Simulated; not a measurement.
# Ga6Nb2, PBE: a self-consistent calculation at fixed positions

Program: an electronic-structure code (development build), plane waves with its own PAW datasets. The cell is strained, with displaced atoms. It was generated, and needn't be a real material.

## Input

Lengths are in Å, energies in eV and positions fractional. Keys for the starting density, mixing and convergence are left out.

```yaml
crystal:
  lattice:
    - [-1.960021, 5.753656, 4.539261]
    - [3.885107, 0.017807, -0.038499]
    - [1.995635, 1.861101, -4.449515]
  atoms:
    - { symbol: Ga, position: [0.259173, 0.481575, 0.289481] }
    - { symbol: Ga, position: [0.736771, 0.466188, 0.76694] }
    - { symbol: Ga, position: [0.356167, 0.20229, 0.87331] }
    - { symbol: Ga, position: [0.921641, 0.242113, 0.433615] }
    - { symbol: Ga, position: [0.107275, 0.65678, 0.644139] }
    - { symbol: Ga, position: [0.63088, 0.839398, 0.143995] }
    - { symbol: Nb, position: [0.987281, 0.01253, 0.931118] }
    - { symbol: Nb, position: [0.556488, 0.077441, 0.519353] }
kpoints:
  mp_grid: { grid: [3, 5, 4], shift: [0.5, 0.0, 0.0] }
magnetization:
  spin_polarized: false
scf:
  occupations: { method: fermi_dirac }
  lower_state_search: "off"
hamiltonian:
  pseudopotentials: { kind: paw }
  xc: pbe
basis:
  ecutwfc: 420
```

## Result

- Free energy: -31801.3682 eV per cell, -3975.1710 eV per atom (its zero depends on the PAW datasets)
- Energy extrapolated to zero smearing: -31801.3234 eV per cell
- Valence electrons: 104
- k-points at the start of the run: 31
- Spin: not polarised

Electrons near each atom are the smooth valence density's integral over a sphere (radii in Å: Ga 1.40, Nb 1.40). The spheres may overlap, only waves up to 11 Å⁻¹ are summed, and the values aren't ionic charges.

| Atom | Electrons |
|---|---|
| Ga 1 | 12.01 |
| Ga 2 | 12.60 |
| Ga 3 | 12.13 |
| Ga 4 | 12.56 |
| Ga 5 | 12.43 |
| Ga 6 | 12.17 |
| Nb 7 | 11.57 |
| Nb 8 | 11.48 |

Long-wave Fourier components of the smooth valence density, as its integral over the cell times exp(-iG·r), in electrons:

| h k l | d, Å | Re | Im |
|---|---|---|---|
| 1 0 0 | 7.060 | 3.34 | 2.47 |
| 0 0 1 | 4.628 | -4.69 | 8.99 |
| 1 0 -1 | 4.451 | -3.46 | -6.83 |
| 1 -1 -1 | 3.587 | -8.26 | -3.08 |
| 0 1 0 | 3.534 | -1.16 | -10.4 |
| 2 0 0 | 3.530 | -0.94 | -6.15 |
| 1 0 1 | 3.471 | -8.44 | 5.50 |
| 0 1 1 | 3.414 | 14.1 | 3.24 |
| 1 -1 0 | 3.366 | -4.94 | 7.28 |
| 2 0 -1 | 3.255 | -4.84 | 2.42 |
| 2 -1 -1 | 3.018 | 5.11 | -5.98 |
| 1 1 0 | 2.989 | -7.50 | 8.27 |
| 1 1 1 | 2.732 | -2.75 | -0.12 |
| 2 -1 0 | 2.706 | -2.46 | 2.43 |

This state isn't known to be the ground state.
